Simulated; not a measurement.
# TbICl2, a composed functional: a self-consistent calculation at fixed positions

Program: an electronic-structure code (development build), plane waves with its own PAW datasets. The system is an isolated atom, molecule or cluster in a periodic box.

## Input

Lengths are in Å, energies in eV and positions fractional. Keys for the starting density, mixing and convergence are left out.

```yaml
crystal:
  lattice:
    - [15.784413, 0.0, 0.0]
    - [0.0, 14.27422, 0.0]
    - [0.0, 0.0, 16.268935]
  atoms:
    - { symbol: Tb, position: [0.493472803, 0.499100947, 0.530348937] }
    - { symbol: I, position: [0.360217473, 0.601672021, 0.650510533] }
    - { symbol: Cl, position: [0.639782527, 0.398327979, 0.57807799] }
    - { symbol: Cl, position: [0.45632122, 0.491094354, 0.349489467] }
kpoints:
  mp_grid: { grid: [1, 1, 1], shift: [0.0, 0.0, 0.0] }
magnetization:
  spin_polarized: false
scf:
  occupations: { method: gaussian, width: 0.1933 }
hamiltonian:
  pseudopotentials: { kind: paw }
  xc: { exchange: r2scan, correlation: pbesol }
basis:
  ecutwfc: 500
```

## Result

- Free energy: -19678.1858 eV per cell, -4919.5464 eV per atom (its zero depends on the PAW datasets)
- Energy extrapolated to zero smearing: -19678.1454 eV per cell
- Valence electrons: 50
- k-points at the start of the run: 1
- Spin: not polarised

Electrons near each atom are the smooth valence density's integral over a sphere (radii in Å: Tb 1.40, I 1.40, Cl 1.28). The spheres may overlap, only waves up to 11 Å⁻¹ are summed, and the values aren't ionic charges.

| Atom | Electrons |
|---|---|
| Tb 1 | 16.44 |
| I 2 | 15.03 |
| Cl 3 | 6.16 |
| Cl 4 | 6.13 |

Long-wave Fourier components of the smooth valence density, as its integral over the cell times exp(-iG·r), in electrons:

| h k l | d, Å | Re | Im |
|---|---|---|---|
| 0 0 1 | 16.269 | -37.8 | 14.5 |
| 1 0 0 | 15.784 | -39.9 | -10.1 |
| 0 1 0 | 14.274 | -43.9 | 5.22 |
| 1 0 1 | 11.329 | 37.3 | -3.94 |
| 1 0 -1 | 11.329 | 24.7 | 13.0 |
| 0 1 1 | 10.730 | 27.4 | -12.7 |
| 0 1 -1 | 10.730 | 39.9 | 9.19 |
| 1 1 0 | 10.587 | 46.5 | 5.31 |
| 1 -1 0 | 10.587 | 25.2 | 11.5 |
| 1 1 1 | 8.874 | -36.0 | 10.8 |
| 1 1 -1 | 8.874 | -34.7 | -16.6 |
| 1 -1 1 | 8.874 | -30.0 | -6.12 |
| 1 -1 -1 | 8.874 | -12.5 | -3.63 |
| 0 0 2 | 8.134 | 12.1 | -20.4 |

This state isn't known to be the ground state.
